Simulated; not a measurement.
# K4S4Mn2, PBE: a self-consistent calculation at fixed positions

Program: an electronic-structure code (development build), plane waves with its own PAW datasets. The cell is a known structure type with other elements put in, at an estimated volume. It was generated, and needn't be a real material.

## Input

Lengths are in Å, energies in eV and positions fractional. Keys for the starting density, mixing and convergence are left out.

```yaml
crystal:
  lattice:
    - [0.0, 0.0, 6.223275]
    - [6.924843, 0.0, 0.0]
    - [3.462422, 6.374509, -3.111638]
  atoms:
    - { symbol: K, position: [0.14639, 0.19291, 0.29278] }
    - { symbol: K, position: [0.85361, 0.80709, 0.70722] }
    - { symbol: K, position: [0.35361, 0.48569, 0.70722] }
    - { symbol: K, position: [0.64639, 0.51431, 0.29278] }
    - { symbol: S, position: [0.89408, 0.30419, 0.78816] }
    - { symbol: S, position: [0.10592, 0.69581, 0.21184] }
    - { symbol: S, position: [0.60592, 0.09235, 0.21184] }
    - { symbol: S, position: [0.39408, 0.90765, 0.78816] }
    - { symbol: Mn, position: [0.25, 0.0, 0.0] }
    - { symbol: Mn, position: [0.75, 0.0, 0.0] }
kpoints:
  mp_grid: { grid: [3, 3, 3], shift: [0.0, 0.0, 0.5] }
magnetization:
  spin_polarized: false
scf:
  occupations: { method: fermi_dirac }
  lower_state_search: "off"
hamiltonian:
  pseudopotentials: { kind: paw }
  xc: pbe
basis:
  ecutwfc: 420
```

## Result

- Free energy: -17562.8566 eV per cell, -1756.2857 eV per atom (its zero depends on the PAW datasets)
- Energy extrapolated to zero smearing: -17562.6495 eV per cell
- Valence electrons: 90
- k-points at the start of the run: 8
- Spin: not polarised

Electrons near each atom are the smooth valence density's integral over a sphere (radii in Å: K 1.40, S 1.32, Mn 1.40). The spheres may overlap, only waves up to 11 Å⁻¹ are summed, and the values aren't ionic charges.

| Atom | Electrons |
|---|---|
| K 1 | 7.84 |
| K 2 | 7.84 |
| K 3 | 7.84 |
| K 4 | 7.84 |
| S 5 | 5.27 |
| S 6 | 5.27 |
| S 7 | 5.27 |
| S 8 | 5.27 |
| Mn 9 | 14.23 |
| Mn 10 | 14.23 |

Long-wave Fourier components of the smooth valence density, as its integral over the cell times exp(-iG·r), in electrons:

| h k l | d, Å | Re | Im |
|---|---|---|---|
| 0 0 1 | 6.375 | 24.2 | 0.00 |
| 0 1 0 | 6.085 | 22.5 | 0.00 |
| 0 1 1 | 6.085 | 22.5 | 0.00 |
| 1 1 1 | 3.745 | -6.11 | 0.00 |
| 1 1 -1 | 3.745 | 6.11 | 0.00 |
| 1 -1 0 | 3.745 | 6.11 | 0.00 |
| 1 -1 -2 | 3.745 | -6.11 | 0.00 |
| 0 1 2 | 3.622 | 32.4 | 0.00 |
| 0 1 -1 | 3.622 | 32.4 | 0.00 |
| 0 2 1 | 3.462 | 1.89 | 0.00 |
| 0 0 2 | 3.187 | -7.28 | 0.00 |
| 2 0 -1 | 3.112 | 11.0 | 0.00 |
| 0 2 0 | 3.043 | 21.1 | 0.00 |
| 0 2 2 | 3.043 | 21.1 | 0.00 |

This state isn't known to be the ground state.
